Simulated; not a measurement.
# Ta2B4H4, RPBE: a self-consistent calculation at fixed positions

Program: an electronic-structure code (development build), plane waves with its own PAW datasets. The cell is a known structure type with other elements put in, then strained and with its atoms displaced. It was generated, and needn't be a real material.

## Input

Lengths are in Å, energies in eV and positions fractional. Keys for the starting density, mixing and convergence are left out.

```yaml
crystal:
  lattice:
    - [5.110259, -0.094425, 0.046737]
    - [-0.094425, 5.094877, -0.076547]
    - [0.025525, -0.041806, 3.009162]
  atoms:
    - { symbol: Ta, position: [0.969028, 0.019618, 0.956246] }
    - { symbol: Ta, position: [0.48335, 0.493829, 0.959107] }
    - { symbol: B, position: [0.385363, 0.908421, 0.996517] }
    - { symbol: B, position: [0.123539, 0.394702, 0.009587] }
    - { symbol: B, position: [0.601407, 0.133599, 0.019653] }
    - { symbol: B, position: [0.889103, 0.589617, 0.969257] }
    - { symbol: H, position: [0.198257, 0.705187, 0.487684] }
    - { symbol: H, position: [0.347885, 0.180056, 0.505585] }
    - { symbol: H, position: [0.836201, 0.309665, 0.521216] }
    - { symbol: H, position: [0.668327, 0.789378, 0.479442] }
kpoints:
  mp_grid: { grid: [4, 4, 6], shift: [0.0, 0.0, 0.0] }
magnetization:
  spin_polarized: false
scf:
  occupations: { method: fermi_dirac }
  lower_state_search: "off"
hamiltonian:
  pseudopotentials: { kind: paw }
  xc: rpbe
basis:
  ecutwfc: 420
```

## Result

- Free energy: -20567.2936 eV per cell, -2056.7294 eV per atom (its zero depends on the PAW datasets)
- Energy extrapolated to zero smearing: -20567.2304 eV per cell
- Valence electrons: 42
- k-points at the start of the run: 52
- Spin: not polarised

Electrons near each atom are the smooth valence density's integral over a sphere (radii in Å: Ta 1.40, B 1.15, H 0.66). The spheres may overlap, only waves up to 11 Å⁻¹ are summed, and the values aren't ionic charges.

| Atom | Electrons |
|---|---|
| Ta 1 | 11.74 |
| Ta 2 | 12.03 |
| B 3 | 3.08 |
| B 4 | 3.56 |
| B 5 | 3.56 |
| B 6 | 3.11 |
| H 7 | 0.52 |
| H 8 | 0.55 |
| H 9 | 0.56 |
| H 10 | 0.55 |

Long-wave Fourier components of the smooth valence density, as its integral over the cell times exp(-iG·r), in electrons:

| h k l | d, Å | Re | Im |
|---|---|---|---|
| 1 0 0 | 5.107 | -0.52 | 0.57 |
| 0 1 0 | 5.091 | -0.38 | -2.27 |
| 1 -1 0 | 3.673 | 10.8 | 2.55 |
| 1 1 0 | 3.541 | 11.1 | 1.58 |
| 0 0 1 | 3.008 | 16.1 | 3.47 |
| 0 1 -1 | 2.623 | -0.40 | -1.19 |
| 1 0 1 | 2.611 | -0.36 | 0.65 |
| 1 0 -1 | 2.573 | 0.14 | 0.01 |
| 0 1 1 | 2.558 | -0.10 | -1.41 |
| 2 0 0 | 2.554 | 9.60 | 3.18 |
| 0 2 0 | 2.545 | 9.71 | -1.00 |
| 1 -1 1 | 2.365 | 6.86 | 3.93 |
| 2 -1 0 | 2.317 | 0.20 | 1.92 |
| 1 -2 0 | 2.312 | -1.23 | 1.21 |

This state isn't known to be the ground state.
